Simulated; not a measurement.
# LuBaReO6Mg, PBE: a self-consistent calculation at fixed positions

Program: an electronic-structure code (development build), plane waves with its own PAW datasets. The cell is a crystal's, with a point defect. It was generated, and needn't be a real material.

## Input

Lengths are in Å, energies in eV and positions fractional. Keys for the starting density, mixing and convergence are left out.

```yaml
crystal:
  lattice:
    - [0.037207, 3.735425, 3.861387]
    - [3.909407, -0.048916, 3.947509]
    - [3.972409, 3.884549, -0.111917]
  atoms:
    - { symbol: Lu, position: [0.22025, 0.24609, 0.297703] }
    - { symbol: Ba, position: [0.755815, 0.727502, 0.735012] }
    - { symbol: Re, position: [0.977919, 0.026705, 0.986752] }
    - { symbol: O, position: [0.838426, 0.236568, 0.228656] }
    - { symbol: O, position: [0.258607, 0.761057, 0.191207] }
    - { symbol: O, position: [0.265195, 0.739822, 0.768016] }
    - { symbol: O, position: [0.758003, 0.196764, 0.779095] }
    - { symbol: O, position: [0.251588, 0.205683, 0.8147] }
    - { symbol: O, position: [0.774667, 0.747972, 0.205979] }
    - { symbol: Mg, position: [0.430588, 0.563546, 0.5009] }
kpoints:
  mp_grid: { grid: [4, 4, 4], shift: [0.5, 0.5, 0.5] }
magnetization:
  spin_polarized: true
scf:
  occupations: { method: fermi_dirac }
hamiltonian:
  pseudopotentials: { kind: paw }
  xc: pbe
basis:
  ecutwfc: 420
```

## Result

- Free energy: -36882.3894 eV per cell, -3688.2389 eV per atom (its zero depends on the PAW datasets)
- Energy extrapolated to zero smearing: -36882.3192 eV per cell
- Valence electrons: 96
- k-points at the start of the run: 32
- Spin: collinear, with every site's spin moment under 0.01 μB

Electrons near each atom are the smooth valence density's integral over a sphere (radii in Å: Lu 1.40, Ba 1.40, Re 1.40, O 0.95, Mg 1.40). The spheres may overlap, only waves up to 11 Å⁻¹ are summed, and the values aren't ionic charges.

| Atom | Electrons |
|---|---|
| Lu 1 | 22.67 |
| Ba 2 | 7.53 |
| Re 3 | 15.97 |
| O 4 | 5.80 |
| O 5 | 5.84 |
| O 6 | 5.81 |
| O 7 | 5.97 |
| O 8 | 5.82 |
| O 9 | 5.75 |
| Mg 10 | 10.05 |

Long-wave Fourier components of the smooth valence density, as its integral over the cell times exp(-iG·r), in electrons:

| h k l | d, Å | Re | Im |
|---|---|---|---|
| 0 0 1 | 4.634 | 4.01 | -12.6 |
| 0 1 0 | 4.535 | 6.53 | -12.5 |
| 1 1 1 | 4.460 | 3.94 | 15.1 |
| 1 0 0 | 4.401 | 10.4 | -17.0 |
| 1 1 0 | 3.957 | 3.44 | -7.03 |
| 0 1 1 | 3.921 | 3.32 | 2.34 |
| 1 0 1 | 3.830 | 2.39 | 2.35 |
| 0 1 -1 | 2.824 | 25.7 | -0.56 |
| 1 0 -1 | 2.793 | 23.7 | 12.3 |
| 1 2 1 | 2.777 | 24.1 | -0.63 |
| 1 1 2 | 2.776 | 23.6 | -4.80 |
| 1 -1 0 | 2.705 | 22.6 | 12.3 |
| 2 1 1 | 2.685 | 21.9 | 1.94 |
| 1 1 -1 | 2.421 | 9.01 | -13.1 |

This state isn't known to be the ground state.
